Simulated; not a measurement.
# S6Ag2Cl2Bi4, r2SCAN: a self-consistent calculation at fixed positions

Program: an electronic-structure code (development build), plane waves with its own PAW datasets. The cell is disordered. It was generated, and needn't be a real material.

## Input

Lengths are in Å, energies in eV and positions fractional. Keys for the starting density, mixing and convergence are left out.

```yaml
crystal:
  lattice:
    - [6.891087, 0.188001, 0.181166]
    - [-1.555349, 7.453541, 1.099366]
    - [-1.729432, -1.178839, 6.259447]
  atoms:
    - { symbol: S, position: [0.250608, 0.730768, 0.845495] }
    - { symbol: S, position: [0.810109, 0.984743, 0.133854] }
    - { symbol: Ag, position: [0.401208, 0.787432, 0.317907] }
    - { symbol: Ag, position: [0.152909, 0.203308, 0.417214] }
    - { symbol: S, position: [0.895264, 0.110474, 0.710279] }
    - { symbol: S, position: [0.152684, 0.992485, 0.026187] }
    - { symbol: S, position: [0.893827, 0.778891, 0.614374] }
    - { symbol: S, position: [0.837342, 0.344747, 0.969804] }
    - { symbol: Cl, position: [0.836826, 0.682886, 0.98838] }
    - { symbol: Cl, position: [0.949873, 0.455024, 0.569693] }
    - { symbol: Bi, position: [0.552537, 0.49255, 0.632873] }
    - { symbol: Bi, position: [0.252988, 0.361205, 0.929605] }
    - { symbol: Bi, position: [0.487905, 0.071833, 0.786064] }
    - { symbol: Bi, position: [0.6064, 0.234679, 0.284392] }
kpoints:
  mp_grid: { grid: [3, 3, 3], shift: [0.0, 0.0, 0.5] }
magnetization:
  spin_polarized: false
scf:
  occupations: { method: fermi_dirac }
  lower_state_search: "off"
hamiltonian:
  pseudopotentials: { kind: paw }
  xc: r2scan
basis:
  ecutwfc: 500
```

## Result

- Free energy: -72446.8650 eV per cell, -5174.7761 eV per atom (its zero depends on the PAW datasets)
- Energy extrapolated to zero smearing: -72446.7144 eV per cell
- Valence electrons: 148
- k-points at the start of the run: 14
- Spin: not polarised

Electrons near each atom are the smooth valence density's integral over a sphere (radii in Å: S 1.32, Ag 1.40, Cl 1.28, Bi 1.40). The spheres may overlap, only waves up to 11 Å⁻¹ are summed, and the values aren't ionic charges.

| Atom | Electrons |
|---|---|
| S 1 | 5.09 |
| S 2 | 5.07 |
| Ag 3 | 17.79 |
| Ag 4 | 17.86 |
| S 5 | 5.13 |
| S 6 | 5.11 |
| S 7 | 4.99 |
| S 8 | 5.16 |
| Cl 9 | 6.17 |
| Cl 10 | 6.24 |
| Bi 11 | 12.70 |
| Bi 12 | 12.72 |
| Bi 13 | 12.66 |
| Bi 14 | 12.69 |

Long-wave Fourier components of the smooth valence density, as its integral over the cell times exp(-iG·r), in electrons:

| h k l | d, Å | Re | Im |
|---|---|---|---|
| 0 1 0 | 7.576 | 3.95 | -22.0 |
| 1 0 0 | 6.590 | -15.0 | -12.7 |
| 0 0 1 | 6.402 | -7.41 | 2.12 |
| 1 -1 0 | 5.463 | 2.48 | 1.69 |
| 1 0 -1 | 5.277 | 9.64 | -2.27 |
| 0 1 -1 | 4.957 | 0.92 | 15.7 |
| 0 1 1 | 4.825 | 5.11 | -7.97 |
| 1 1 0 | 4.594 | -3.48 | -10.8 |
| 1 -1 -1 | 4.587 | -15.1 | -10.8 |
| 1 0 1 | 4.119 | -1.58 | 5.48 |
| 1 1 -1 | 4.112 | 7.76 | 28.2 |
| 1 -1 1 | 3.827 | 3.59 | 4.10 |
| 0 2 0 | 3.788 | -20.4 | -0.26 |
| 1 -2 0 | 3.562 | -7.41 | 16.3 |

This state isn't known to be the ground state.
